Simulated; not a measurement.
# Zn8P7Yb4, a composed functional: a self-consistent calculation at fixed positions

Program: an electronic-structure code (development build), plane waves with its own PAW datasets. The cell is a crystal's, with a point defect. It was generated, and needn't be a real material.

## Input

Lengths are in Å, energies in eV and positions fractional. Keys for the starting density, mixing and convergence are left out.

```yaml
crystal:
  lattice:
    - [5.954712, 3.450924, -0.029085]
    - [-4.017276, 6.984065, 0.008146]
    - [1.945328, 3.463341, 6.725731]
  atoms:
    - { symbol: Zn, position: [0.346335, 0.840292, 0.632183] }
    - { symbol: Zn, position: [0.351031, 0.337329, 0.629477] }
    - { symbol: Zn, position: [0.850421, 0.099701, 0.635467] }
    - { symbol: Zn, position: [0.843169, 0.595781, 0.634917] }
    - { symbol: Zn, position: [0.159441, 0.407489, 0.362884] }
    - { symbol: Zn, position: [0.153959, 0.907305, 0.361319] }
    - { symbol: Zn, position: [0.649595, 0.659709, 0.368127] }
    - { symbol: Zn, position: [0.652555, 0.160186, 0.368445] }
    - { symbol: P, position: [0.034751, 0.183527, 0.257198] }
    - { symbol: P, position: [0.031281, 0.685141, 0.258264] }
    - { symbol: P, position: [0.543767, 0.938684, 0.255271] }
    - { symbol: P, position: [0.537585, 0.432616, 0.26271] }
    - { symbol: P, position: [0.461674, 0.569982, 0.741748] }
    - { symbol: P, position: [0.461369, 0.060829, 0.74713] }
    - { symbol: P, position: [0.966534, 0.812908, 0.739862] }
    - { symbol: Yb, position: [0.005088, 0.004069, 0.997455] }
    - { symbol: Yb, position: [0.995108, 0.501624, 0.996561] }
    - { symbol: Yb, position: [0.490439, 0.748483, 0.006508] }
    - { symbol: Yb, position: [0.500446, 0.24771, 0.999527] }
kpoints:
  mp_grid: { grid: [3, 3, 3], shift: [0.0, 0.0, 0.0] }
magnetization:
  spin_polarized: false
scf:
  occupations: { method: tetrahedron }
  lower_state_search: "off"
hamiltonian:
  pseudopotentials: { kind: paw }
  xc: { exchange: { pbe: 0.74, slater: 0.26 }, correlation: pbe }
total_charge: -2
basis:
  ecutwfc: 420
```

## Result

- Free energy: -86380.4824 eV per cell, -4546.3412 eV per atom (its zero depends on the PAW datasets)
- Valence electrons: 229
- k-points at the start of the run: 14
- Spin: not polarised

Electrons near each atom are the smooth valence density's integral over a sphere (radii in Å: Zn 1.40, P 1.39, Yb 1.40). The spheres may overlap, only waves up to 11 Å⁻¹ are summed, and the values aren't ionic charges.

| Atom | Electrons |
|---|---|
| Zn 1 | 11.47 |
| Zn 2 | 11.29 |
| Zn 3 | 11.28 |
| Zn 4 | 11.35 |
| Zn 5 | 11.32 |
| Zn 6 | 11.42 |
| Zn 7 | 11.46 |
| Zn 8 | 11.46 |
| P 9 | 4.71 |
| P 10 | 4.71 |
| P 11 | 4.71 |
| P 12 | 4.74 |
| P 13 | 4.71 |
| P 14 | 4.71 |
| P 15 | 4.70 |
| Yb 16 | 22.13 |
| Yb 17 | 22.12 |
| Yb 18 | 22.15 |
| Yb 19 | 22.11 |

Long-wave Fourier components of the smooth valence density, as its integral over the cell times exp(-iG·r), in electrons:

| h k l | d, Å | Re | Im |
|---|---|---|---|
| 0 1 0 | 7.715 | 1.93 | 3.35 |
| 0 0 1 | 6.738 | 27.4 | -4.29 |
| 1 0 0 | 6.150 | -4.46 | -2.25 |
| 1 0 1 | 6.108 | 1.39 | -3.21 |
| 0 1 1 | 6.004 | -2.27 | 1.26 |
| 1 1 1 | 5.140 | -2.59 | -1.17 |
| 1 -1 0 | 5.136 | 1.13 | -4.12 |
| 1 1 0 | 4.537 | 2.25 | 1.32 |
| 1 -1 1 | 4.501 | 1.60 | 0.68 |
| 0 1 -1 | 4.476 | 2.55 | -1.27 |
| 0 2 1 | 3.862 | 5.60 | 0.31 |
| 0 2 0 | 3.858 | -0.67 | -4.93 |
| 1 0 -1 | 3.776 | 1.19 | -0.14 |
| 1 -1 -1 | 3.766 | -5.04 | -1.67 |

This state isn't known to be the ground state.
